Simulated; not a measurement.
# Au4Sr2Si8, r2SCAN: a self-consistent calculation at fixed positions

Program: an electronic-structure code (development build), plane waves with its own PAW datasets. The cell is a known structure type with other elements put in, at an estimated volume. It was generated, and needn't be a real material.

## Input

Lengths are in Å, energies in eV and positions fractional. Keys for the starting density, mixing and convergence are left out.

```yaml
crystal:
  lattice:
    - [0.0, 6.71229, 0.0]
    - [6.71229, 0.0, 0.0]
    - [3.356145, 3.356145, -5.521139]
  atoms:
    - { symbol: Au, position: [0.5, 0.5, 0.0] }
    - { symbol: Au, position: [0.0, 0.5, 0.5] }
    - { symbol: Au, position: [0.0, 0.5, 0.0] }
    - { symbol: Au, position: [0.0, 0.0, 0.5] }
    - { symbol: Sr, position: [0.375, 0.125, 0.75] }
    - { symbol: Sr, position: [0.625, 0.875, 0.25] }
    - { symbol: Si, position: [0.3464, 0.4608, 0.3534] }
    - { symbol: Si, position: [0.9608, 0.3002, 0.8534] }
    - { symbol: Si, position: [0.8002, 0.1858, 0.3534] }
    - { symbol: Si, position: [0.6858, 0.8464, 0.8534] }
    - { symbol: Si, position: [0.6536, 0.5392, 0.6466] }
    - { symbol: Si, position: [0.0392, 0.6998, 0.1466] }
    - { symbol: Si, position: [0.1998, 0.8142, 0.6466] }
    - { symbol: Si, position: [0.3142, 0.1536, 0.1466] }
kpoints:
  mp_grid: { grid: [3, 3, 3], shift: [0.0, 0.0, 0.5] }
magnetization:
  spin_polarized: false
scf:
  occupations: { method: fermi_dirac }
  lower_state_search: "off"
hamiltonian:
  pseudopotentials: { kind: paw }
  xc: r2scan
basis:
  ecutwfc: 500
```

## Result

- Free energy: -64858.4025 eV per cell, -4632.7430 eV per atom (its zero depends on the PAW datasets)
- Energy extrapolated to zero smearing: -64858.2657 eV per cell
- Valence electrons: 128
- k-points at the start of the run: 6
- Spin: not polarised

Electrons near each atom are the smooth valence density's integral over a sphere (radii in Å: Au 1.40, Sr 1.40, Si 1.40). The spheres may overlap, only waves up to 11 Å⁻¹ are summed, and the values aren't ionic charges.

| Atom | Electrons |
|---|---|
| Au 1 | 18.83 |
| Au 2 | 18.83 |
| Au 3 | 18.83 |
| Au 4 | 18.83 |
| Sr 5 | 8.37 |
| Sr 6 | 8.37 |
| Si 7 | 4.10 |
| Si 8 | 4.10 |
| Si 9 | 4.10 |
| Si 10 | 4.10 |
| Si 11 | 4.10 |
| Si 12 | 4.10 |
| Si 13 | 4.10 |
| Si 14 | 4.10 |

Long-wave Fourier components of the smooth valence density, as its integral over the cell times exp(-iG·r), in electrons:

| h k l | d, Å | Re | Im |
|---|---|---|---|
| 0 1 0 | 5.736 | -23.6 | 0.00 |
| 0 1 1 | 5.736 | -23.6 | 0.00 |
| 1 0 0 | 5.736 | 23.6 | 0.00 |
| 1 0 1 | 5.736 | -23.6 | 0.00 |
| 1 1 0 | 3.599 | -10.2 | 0.00 |
| 1 1 2 | 3.599 | 10.2 | 0.00 |
| 1 -1 1 | 3.599 | 10.2 | 0.00 |
| 1 -1 -1 | 3.599 | -10.2 | 0.00 |
| 0 2 1 | 3.356 | 4.40 | 0.00 |
| 2 0 1 | 3.356 | -4.40 | 0.00 |
| 0 1 2 | 3.227 | -28.4 | 0.00 |
| 0 1 -1 | 3.227 | -28.4 | 0.00 |
| 1 0 2 | 3.227 | 28.4 | 0.00 |
| 1 0 -1 | 3.227 | -28.4 | 0.00 |

This state isn't known to be the ground state.
